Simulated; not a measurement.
# Ti2Mn4O8, PBE: a self-consistent calculation at fixed positions

Program: an electronic-structure code (development build), plane waves with its own PAW datasets. The cell matches entry 9005232 of the Crystallography Open Database, at 1.037 times its volume per atom.

## Input

Lengths are in Å, energies in eV and positions fractional. Keys for the starting density, mixing and convergence are left out.

```yaml
crystal:
  lattice:
    - [0.0, 4.392775, 4.392775]
    - [4.392775, 0.0, 4.392775]
    - [4.392775, 4.392775, 0.0]
  atoms:
    - { symbol: Ti, position: [0.125, 0.125, 0.125] }
    - { symbol: Ti, position: [0.875, 0.875, 0.875] }
    - { symbol: Mn, position: [0.5, 0.5, 0.5] }
    - { symbol: Mn, position: [0.0, 0.5, 0.5] }
    - { symbol: Mn, position: [0.5, 0.5, 0.0] }
    - { symbol: Mn, position: [0.5, 0.0, 0.5] }
    - { symbol: O, position: [0.2611, 0.2611, 0.2611] }
    - { symbol: O, position: [0.2833, 0.7389, 0.7389] }
    - { symbol: O, position: [0.2611, 0.2611, 0.7167] }
    - { symbol: O, position: [0.7389, 0.2833, 0.7389] }
    - { symbol: O, position: [0.7167, 0.2611, 0.2611] }
    - { symbol: O, position: [0.7389, 0.7389, 0.7389] }
    - { symbol: O, position: [0.2611, 0.7167, 0.2611] }
    - { symbol: O, position: [0.7389, 0.7389, 0.2833] }
kpoints:
  mp_grid: { grid: [4, 4, 4], shift: [0.0, 0.0, 0.0] }
magnetization:
  spin_polarized: false
scf:
  occupations: { method: fermi_dirac }
  lower_state_search: "off"
hamiltonian:
  pseudopotentials: { kind: paw }
  xc: pbe
basis:
  ecutwfc: 420
```

## Result

- Free energy: -25134.7596 eV per cell, -1795.3400 eV per atom (its zero depends on the PAW datasets)
- Energy extrapolated to zero smearing: -25134.3217 eV per cell
- Valence electrons: 132
- k-points at the start of the run: 8
- Spin: not polarised

Electrons near each atom are the smooth valence density's integral over a sphere (radii in Å: Ti 1.40, Mn 1.40, O 0.95). The spheres may overlap, only waves up to 11 Å⁻¹ are summed, and the values aren't ionic charges.

| Atom | Electrons |
|---|---|
| Ti 1 | 10.91 |
| Ti 2 | 10.91 |
| Mn 3 | 14.60 |
| Mn 4 | 14.60 |
| Mn 5 | 14.60 |
| Mn 6 | 14.60 |
| O 7 | 5.63 |
| O 8 | 5.63 |
| O 9 | 5.63 |
| O 10 | 5.63 |
| O 11 | 5.63 |
| O 12 | 5.63 |
| O 13 | 5.63 |
| O 14 | 5.63 |

Long-wave Fourier components of the smooth valence density, as its integral over the cell times exp(-iG·r), in electrons:

| h k l | d, Å | Re | Im |
|---|---|---|---|
| 0 0 1 | 5.072 | -16.8 | 0.00 |
| 0 1 0 | 5.072 | -16.8 | 0.00 |
| 1 0 0 | 5.072 | -16.8 | 0.00 |
| 1 1 1 | 5.072 | 16.8 | 0.00 |
| 0 1 -1 | 3.106 | 15.4 | 0.00 |
| 1 0 -1 | 3.106 | 15.4 | 0.00 |
| 1 1 2 | 3.106 | -15.4 | 0.00 |
| 1 -1 0 | 3.106 | 15.4 | 0.00 |
| 1 2 1 | 3.106 | -15.4 | 0.00 |
| 2 1 1 | 3.106 | -15.4 | 0.00 |
| 0 1 2 | 2.649 | -27.3 | 0.00 |
| 0 2 1 | 2.649 | -27.3 | 0.00 |
| 1 0 2 | 2.649 | -27.3 | 0.00 |
| 1 1 -1 | 2.649 | 27.3 | 0.00 |

This state isn't known to be the ground state.
